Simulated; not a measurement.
# Cl8Tl2PdHg2, a composed functional: a self-consistent calculation at fixed positions

Program: an electronic-structure code (development build), plane waves with its own PAW datasets. The cell is strained, with displaced atoms. It was generated, and needn't be a real material.

## Input

Lengths are in Å, energies in eV and positions fractional. Keys for the starting density, mixing and convergence are left out.

```yaml
crystal:
  lattice:
    - [5.724428, 3.370036, 0.058205]
    - [5.747029, -3.408191, 0.019582]
    - [3.195592, -0.063669, -9.11126]
  atoms:
    - { symbol: Cl, position: [0.92384, 0.915394, 0.685158] }
    - { symbol: Cl, position: [0.062023, 0.07039, 0.313376] }
    - { symbol: Tl, position: [0.37434, 0.412213, 0.833004] }
    - { symbol: Tl, position: [0.599263, 0.604547, 0.161273] }
    - { symbol: Pd, position: [0.017697, 0.988985, 0.996913] }
    - { symbol: Cl, position: [0.331116, 0.335496, 0.502601] }
    - { symbol: Cl, position: [0.665224, 0.646126, 0.499502] }
    - { symbol: Hg, position: [0.128278, 0.146071, 0.589679] }
    - { symbol: Hg, position: [0.886422, 0.868314, 0.391348] }
    - { symbol: Cl, position: [0.887934, 0.380577, 0.878018] }
    - { symbol: Cl, position: [0.62349, 0.127823, 0.122993] }
    - { symbol: Cl, position: [0.130405, 0.622231, 0.119753] }
    - { symbol: Cl, position: [0.389101, 0.89145, 0.866069] }
kpoints:
  mp_grid: { grid: [3, 3, 2], shift: [0.5, 0.0, 0.5] }
magnetization:
  spin_polarized: false
scf:
  occupations: { method: fermi_dirac }
  lower_state_search: "off"
hamiltonian:
  pseudopotentials: { kind: paw }
  xc: { exchange: { b88: 0.6, pbe: 0.4 }, correlation: lyp }
basis:
  ecutwfc: 420
```

## Result

- Free energy: -66211.3161 eV per cell, -5093.1782 eV per atom (its zero depends on the PAW datasets)
- Energy extrapolated to zero smearing: -66211.3157 eV per cell
- Valence electrons: 140
- k-points at the start of the run: 9
- Spin: not polarised

Electrons near each atom are the smooth valence density's integral over a sphere (radii in Å: Cl 1.28, Tl 1.40, Pd 1.40, Hg 1.40). The spheres may overlap, only waves up to 11 Å⁻¹ are summed, and the values aren't ionic charges.

| Atom | Electrons |
|---|---|
| Cl 1 | 6.21 |
| Cl 2 | 6.50 |
| Tl 3 | 11.11 |
| Tl 4 | 11.11 |
| Pd 5 | 17.38 |
| Cl 6 | 6.37 |
| Cl 7 | 6.18 |
| Hg 8 | 18.71 |
| Hg 9 | 18.80 |
| Cl 10 | 6.21 |
| Cl 11 | 6.20 |
| Cl 12 | 6.28 |
| Cl 13 | 6.23 |

Long-wave Fourier components of the smooth valence density, as its integral over the cell times exp(-iG·r), in electrons:

| h k l | d, Å | Re | Im |
|---|---|---|---|
| 0 0 1 | 9.132 | -0.81 | -0.79 |
| 0 1 0 | 5.755 | 24.3 | 0.67 |
| 1 0 0 | 5.742 | 29.0 | -3.90 |
| 1 1 1 | 5.516 | 31.4 | -3.36 |
| 1 1 0 | 5.425 | 18.9 | 0.09 |
| 0 1 1 | 5.325 | 11.5 | 1.13 |
| 1 0 1 | 5.260 | 10.0 | -1.54 |
| 0 0 2 | 4.566 | 19.0 | 1.20 |
| 1 0 -1 | 4.541 | -29.4 | 0.41 |
| 0 1 -1 | 4.513 | -26.7 | 4.71 |
| 1 1 2 | 4.236 | -16.1 | -3.00 |
| 1 1 -1 | 4.115 | 9.80 | 4.08 |
| 0 1 2 | 3.943 | 5.17 | -0.36 |
| 1 0 2 | 3.894 | 9.86 | 0.30 |

This state isn't known to be the ground state.
